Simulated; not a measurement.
# Li2Be2B2O6, r2SCAN: a self-consistent calculation at fixed positions

Program: an electronic-structure code (development build), plane waves with its own PAW datasets. The cell is strained, with displaced atoms. It was generated, and needn't be a real material.

## Input

Lengths are in Å, energies in eV and positions fractional. Keys for the starting density, mixing and convergence are left out.

```yaml
crystal:
  lattice:
    - [4.66671, 0.005178, 0.008837]
    - [2.294959, 4.152095, 0.002297]
    - [1.848382, 1.509391, 5.459825]
  atoms:
    - { symbol: Li, position: [0.73608, 0.120229, 0.163625] }
    - { symbol: Li, position: [0.260373, 0.880825, 0.839082] }
    - { symbol: Be, position: [0.353566, 0.724103, 0.348501] }
    - { symbol: Be, position: [0.631059, 0.26754, 0.659068] }
    - { symbol: B, position: [0.081568, 0.396274, 0.276744] }
    - { symbol: B, position: [0.925067, 0.585864, 0.734495] }
    - { symbol: O, position: [0.127478, 0.680253, 0.207776] }
    - { symbol: O, position: [0.861136, 0.319638, 0.794556] }
    - { symbol: O, position: [0.329111, 0.091515, 0.259565] }
    - { symbol: O, position: [0.679256, 0.892122, 0.751831] }
    - { symbol: O, position: [0.245614, 0.577936, 0.654609] }
    - { symbol: O, position: [0.751251, 0.41715, 0.33347] }
kpoints:
  mp_grid: { grid: [5, 5, 4], shift: [0.5, 0.0, 0.0] }
magnetization:
  spin_polarized: false
scf:
  occupations: { method: fermi_dirac, width: 0.1052 }
  lower_state_search: "off"
hamiltonian:
  pseudopotentials: { kind: paw }
  xc: r2scan
basis:
  ecutwfc: 500
```

## Result

- Free energy: -4337.9281 eV per cell, -361.4940 eV per atom (its zero depends on the PAW datasets)
- Energy extrapolated to zero smearing: -4337.9281 eV per cell
- Valence electrons: 52
- k-points at the start of the run: 51
- Spin: not polarised

Electrons near each atom are the smooth valence density's integral over a sphere (radii in Å: Li 1.40, Be 1.31, B 1.15, O 0.95). The spheres may overlap, only waves up to 11 Å⁻¹ are summed, and the values aren't ionic charges.

| Atom | Electrons |
|---|---|
| Li 1 | 3.56 |
| Li 2 | 3.42 |
| Be 3 | 4.17 |
| Be 4 | 3.95 |
| B 5 | 5.25 |
| B 6 | 5.44 |
| O 7 | 5.98 |
| O 8 | 6.00 |
| O 9 | 6.00 |
| O 10 | 6.00 |
| O 11 | 5.99 |
| O 12 | 5.94 |

Long-wave Fourier components of the smooth valence density, as its integral over the cell times exp(-iG·r), in electrons:

| h k l | d, Å | Re | Im |
|---|---|---|---|
| 0 0 1 | 5.457 | -2.62 | -0.24 |
| 1 0 0 | 4.028 | 3.84 | 0.30 |
| 0 1 0 | 4.000 | -4.78 | 0.15 |
| 1 1 1 | 3.872 | -1.66 | -0.39 |
| 0 1 1 | 3.734 | 1.27 | -0.12 |
| 1 1 0 | 3.720 | 0.53 | 0.04 |
| 1 0 1 | 3.526 | -4.54 | 0.89 |
| 1 0 -1 | 3.015 | 7.05 | 0.67 |
| 0 1 -1 | 2.882 | 8.35 | 0.32 |
| 1 1 2 | 2.792 | 18.1 | 0.11 |
| 0 0 2 | 2.728 | -23.4 | 0.60 |
| 1 1 -1 | 2.627 | 0.76 | -0.09 |
| 0 1 2 | 2.598 | 4.95 | 0.72 |
| 1 0 2 | 2.451 | -8.32 | -1.06 |

This state isn't known to be the ground state.
